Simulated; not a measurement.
# YH6, a composed functional: a self-consistent calculation at fixed positions

Program: an electronic-structure code (development build), plane waves with its own PAW datasets. The system is an isolated atom, molecule or cluster in a periodic box.

## Input

Lengths are in Å, energies in eV and positions fractional. Keys for the starting density, mixing and convergence are left out.

```yaml
crystal:
  lattice:
    - [13.753718, 0.0, 0.0]
    - [0.0, 13.753718, 0.0]
    - [0.0, 0.0, 13.753718]
  atoms:
    - { symbol: "Y", position: [0.5, 0.5, 0.5] }
    - { symbol: H, position: [0.656749252, 0.5, 0.5] }
    - { symbol: H, position: [0.5, 0.656749252, 0.5] }
    - { symbol: H, position: [0.343250748, 0.5, 0.5] }
    - { symbol: H, position: [0.5, 0.343250748, 0.5] }
    - { symbol: H, position: [0.5, 0.5, 0.656749252] }
    - { symbol: H, position: [0.5, 0.5, 0.343250748] }
kpoints:
  mp_grid: { grid: [1, 1, 1], shift: [0.0, 0.0, 0.0] }
magnetization:
  spin_polarized: true
scf:
  occupations: { method: fermi_dirac, width: 0.0205 }
hamiltonian:
  pseudopotentials: { kind: paw }
  xc: { exchange: { pbe: 0.85, rpbe: 0.15 }, correlation: pbe }
basis:
  ecutwfc: 420
```

## Result

- Free energy: -3936.9167 eV per cell, -562.4167 eV per atom (its zero depends on the PAW datasets)
- Energy extrapolated to zero smearing: -3936.9167 eV per cell
- Valence electrons: 17
- k-points at the start of the run: 1 (the crystal's symmetry wasn't imposed)
- Spin: collinear
- Total spin moment of the cell: about -3.0 μB

Electrons near each atom are the smooth valence density's integral over a sphere (radii in Å: Y 1.40, H 0.66). The spheres may overlap, only waves up to 11 Å⁻¹ are summed, and the values aren't ionic charges. The spin moments are the program's own, from other spheres that don't overlap.

| Atom | Electrons | Spin moment, μB |
|---|---|---|
| Y 1 | 8.84 | -0.02 |
| H 2 | 0.55 | -0.36 |
| H 3 | 0.55 | -0.36 |
| H 4 | 0.55 | -0.36 |
| H 5 | 0.55 | -0.36 |
| H 6 | 0.55 | -0.36 |
| H 7 | 0.55 | -0.36 |

Long-wave Fourier components of the smooth valence density, as its integral over the cell times exp(-iG·r), in electrons:

| h k l | d, Å | Re | Im |
|---|---|---|---|
| 0 0 1 | 13.754 | -15.4 | 0.00 |
| 0 1 0 | 13.754 | -15.4 | 0.00 |
| 1 0 0 | 13.754 | -15.4 | 0.00 |
| 0 1 1 | 9.725 | 14.0 | 0.00 |
| 0 1 -1 | 9.725 | 14.0 | 0.00 |
| 1 0 1 | 9.725 | 14.0 | 0.00 |
| 1 0 -1 | 9.725 | 14.0 | 0.00 |
| 1 1 0 | 9.725 | 14.0 | 0.00 |
| 1 -1 0 | 9.725 | 14.0 | 0.00 |
| 1 1 1 | 7.941 | -12.6 | 0.00 |
| 1 1 -1 | 7.941 | -12.6 | 0.00 |
| 1 -1 1 | 7.941 | -12.6 | 0.00 |
| 1 -1 -1 | 7.941 | -12.6 | 0.00 |
| 0 0 2 | 6.877 | 12.1 | 0.00 |

This state isn't known to be the ground state.
